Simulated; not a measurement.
# TaGa3, a composed functional: a self-consistent calculation at fixed positions

Program: an electronic-structure code (development build), plane waves with its own PAW datasets. The cell is disordered. It was generated, and needn't be a real material.

## Input

Lengths are in Å, energies in eV and positions fractional. Keys for the starting density, mixing and convergence are left out.

```yaml
crystal:
  lattice:
    - [3.900767, 0.333739, -0.424271]
    - [-1.144379, 4.257562, -0.676819]
    - [-0.197321, -0.169744, 4.185194]
  atoms:
    - { symbol: Ta, position: [0.82509, 0.276618, 0.630654] }
    - { symbol: Ga, position: [0.271112, 0.045664, 0.062371] }
    - { symbol: Ga, position: [0.727255, 0.729099, 0.133008] }
    - { symbol: Ga, position: [0.391056, 0.70572, 0.5785] }
kpoints:
  mp_grid: { grid: [5, 4, 5], shift: [0.5, 0.0, 0.5] }
magnetization:
  spin_polarized: false
scf:
  occupations: { method: fermi_dirac }
  lower_state_search: "off"
hamiltonian:
  pseudopotentials: { kind: paw }
  xc: { exchange: r2scan, correlation: pbe }
basis:
  ecutwfc: 500
```

## Result

- Free energy: -21309.5155 eV per cell, -5327.3789 eV per atom (its zero depends on the PAW datasets)
- Energy extrapolated to zero smearing: -21309.4760 eV per cell
- Valence electrons: 52
- k-points at the start of the run: 51
- Spin: not polarised

Electrons near each atom are the smooth valence density's integral over a sphere (radii in Å: Ta 1.40, Ga 1.40). The spheres may overlap, only waves up to 11 Å⁻¹ are summed, and the values aren't ionic charges.

| Atom | Electrons |
|---|---|
| Ta 1 | 10.94 |
| Ga 2 | 12.26 |
| Ga 3 | 12.36 |
| Ga 4 | 12.37 |

Long-wave Fourier components of the smooth valence density, as its integral over the cell times exp(-iG·r), in electrons:

| h k l | d, Å | Re | Im |
|---|---|---|---|
| 0 1 0 | 4.309 | 4.37 | 8.90 |
| 0 0 1 | 4.050 | 1.55 | -0.41 |
| 1 0 0 | 3.818 | -6.95 | 0.91 |
| 0 1 -1 | 3.315 | 3.96 | 5.34 |
| 1 -1 0 | 3.173 | 0.55 | 1.50 |
| 1 0 -1 | 3.088 | 0.58 | -1.57 |
| 0 1 1 | 2.686 | 15.0 | -4.14 |
| 1 1 0 | 2.621 | -0.33 | -18.0 |
| 1 0 1 | 2.546 | 4.33 | -0.67 |
| 1 1 -1 | 2.515 | -17.0 | -15.6 |
| 1 -1 -1 | 2.505 | 20.4 | -3.47 |
| 1 -1 1 | 2.491 | 5.11 | -26.5 |
| 0 2 0 | 2.154 | -10.7 | -8.47 |
| 0 2 -1 | 2.091 | 10.6 | 0.25 |

This state isn't known to be the ground state.
